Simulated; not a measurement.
# Bi2Cd2Co2Se4, r2SCAN with spin-orbit coupling: a self-consistent calculation at fixed positions

Program: an electronic-structure code (development build), plane waves with its own PAW datasets. The cell is a known structure type with other elements put in, then strained and with its atoms displaced. It was generated, and needn't be a real material.

## Input

Lengths are in Å, energies in eV and positions fractional. Keys for the starting density, mixing and convergence are left out.

```yaml
crystal:
  lattice:
    - [0.060794, 3.826596, -0.011965]
    - [6.3703, -1.814254, -0.101597]
    - [0.307264, 0.03136, -9.312389]
  atoms:
    - { symbol: Bi, position: [0.244854, 0.565615, 0.328131] }
    - { symbol: Bi, position: [0.690282, 0.459612, 0.677224] }
    - { symbol: Cd, position: [0.997775, 0.984558, 0.489536] }
    - { symbol: Cd, position: [0.024087, 0.997854, 0.986102] }
    - { symbol: Co, position: [0.345057, 0.728714, 0.914136] }
    - { symbol: Co, position: [0.663262, 0.279461, 0.088466] }
    - { symbol: Se, position: [0.933948, 0.811841, 0.274582] }
    - { symbol: Se, position: [0.080965, 0.174561, 0.750581] }
    - { symbol: Se, position: [0.337385, 0.713905, 0.561571] }
    - { symbol: Se, position: [0.607843, 0.270996, 0.446069] }
kpoints:
  mp_grid: { grid: [5, 3, 2], shift: [0.5, 0.0, 0.0] }
magnetization:
  noncollinear: true
  spin_orbit: true
scf:
  occupations: { method: fermi_dirac }
hamiltonian:
  pseudopotentials: { kind: paw_fr }
  xc: r2scan
basis:
  ecutwfc: 500
```

## Result

- Free energy: -73423.2695 eV per cell, -7342.3270 eV per atom (its zero depends on the PAW datasets)
- Energy extrapolated to zero smearing: -73423.0215 eV per cell
- Valence electrons: 168
- k-points at the start of the run: 16
- Spin: spinor wavefunctions, with every site's spin moment under 0.01 μB

Electrons near each atom are the smooth valence density's integral over a sphere (radii in Å: Bi 1.40, Cd 1.40, Co 1.39, Se 1.40). The spheres may overlap, only waves up to 11 Å⁻¹ are summed, and the values aren't ionic charges.

| Atom | Electrons |
|---|---|
| Bi 1 | 13.19 |
| Bi 2 | 13.00 |
| Cd 3 | 19.01 |
| Cd 4 | 18.85 |
| Co 5 | 16.03 |
| Co 6 | 15.92 |
| Se 7 | 15.53 |
| Se 8 | 15.22 |
| Se 9 | 15.49 |
| Se 10 | 15.31 |

Long-wave Fourier components of the smooth valence density, as its integral over the cell times exp(-iG·r), in electrons:

| h k l | d, Å | Re | Im |
|---|---|---|---|
| 0 0 1 | 9.306 | -15.4 | 1.27 |
| 0 1 0 | 6.391 | 14.2 | 4.24 |
| 0 1 1 | 5.395 | 16.8 | -2.97 |
| 0 1 -1 | 5.151 | 3.30 | -4.31 |
| 0 0 2 | 4.653 | 27.4 | 8.52 |
| 0 1 2 | 3.854 | 8.62 | 8.45 |
| 1 0 0 | 3.696 | 18.1 | -6.16 |
| 0 1 -2 | 3.676 | 42.0 | -6.97 |
| 1 -1 0 | 3.634 | 10.4 | -8.13 |
| 1 0 1 | 3.459 | 14.8 | -2.81 |
| 1 0 -1 | 3.412 | -11.7 | 2.67 |
| 1 -1 -1 | 3.395 | 11.6 | -2.84 |
| 1 -1 1 | 3.375 | -18.6 | 7.11 |
| 0 2 0 | 3.196 | -19.8 | -0.99 |

This state isn't known to be the ground state.
